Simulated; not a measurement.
# Y4Tl2, a composed functional: a self-consistent calculation at fixed positions

Program: an electronic-structure code (development build), plane waves with its own PAW datasets. The cell is a known structure type with other elements put in, at an estimated volume. It was generated, and needn't be a real material.

## Input

Lengths are in Å, energies in eV and positions fractional. Keys for the starting density, mixing and convergence are left out.

```yaml
crystal:
  lattice:
    - [5.416497, 0.0, 0.0]
    - [-2.708248, 4.690826, 0.0]
    - [0.0, 0.0, 6.74826]
  atoms:
    - { symbol: "Y", position: [0.3333, 0.6667, 0.75] }
    - { symbol: "Y", position: [0.6666, 0.3333, 0.25] }
    - { symbol: Tl, position: [0.3333, 0.6667, 0.25] }
    - { symbol: Tl, position: [0.6666, 0.3333, 0.75] }
    - { symbol: "Y", position: [0.0, 0.0, 0.0] }
    - { symbol: "Y", position: [0.0, 0.0, 0.5] }
kpoints:
  mp_grid: { grid: [2, 2, 2], shift: [0, 0, 0] }
magnetization:
  spin_polarized: false
scf:
  occupations: { method: methfessel_paxton, width: 0.0805 }
hamiltonian:
  pseudopotentials: { kind: paw }
  xc:
    exchange: pbe
    correlation: pbe
    exx: { coeff: 0.147, omega: 0.312 }
basis:
  ecutwfc: 420
```

## Result

The hybrid ran on the mesh above. Its free energy and density were then corrected to a 4×4×3 mesh, by adding the change that a PBE run showed between the two meshes.

- Free energy: -38294.8560 eV per cell, -6382.4760 eV per atom (its zero depends on the PAW datasets)
- Valence electrons: 70
- k-points at the start of the run: 6
- Spin: not polarised

Electrons near each atom are the smooth valence density's integral over a sphere (radii in Å: Y 1.40, Tl 1.40). The spheres may overlap, only waves up to 11 Å⁻¹ are summed, and the values aren't ionic charges.

| Atom | Electrons |
|---|---|
| Y 1 | 8.81 |
| Y 2 | 8.81 |
| Tl 3 | 11.43 |
| Tl 4 | 11.43 |
| Y 5 | 8.83 |
| Y 6 | 8.83 |

Long-wave Fourier components of the smooth valence density, as its integral over the cell times exp(-iG·r), in electrons:

| h k l | d, Å | Re | Im |
|---|---|---|---|
| 0 1 0 | 4.691 | -2.14 | 0.00 |
| 1 0 0 | 4.691 | -2.15 | -0.01 |
| 1 -1 0 | 4.691 | -2.15 | -0.01 |
| 0 1 1 | 3.852 | 3.64 | 0.00 |
| 0 1 -1 | 3.852 | -3.64 | 0.00 |
| 1 0 1 | 3.852 | -3.64 | 0.00 |
| 1 0 -1 | 3.852 | 3.64 | 0.00 |
| 1 -1 1 | 3.852 | 3.64 | 0.00 |
| 1 -1 -1 | 3.852 | -3.64 | 0.00 |
| 0 0 2 | 3.374 | -15.8 | 0.00 |
| 0 1 2 | 2.739 | 20.0 | 0.00 |
| 0 1 -2 | 2.739 | 20.0 | 0.00 |
| 1 0 2 | 2.739 | 20.0 | 0.00 |
| 1 0 -2 | 2.739 | 20.0 | 0.00 |

This state isn't known to be the ground state.
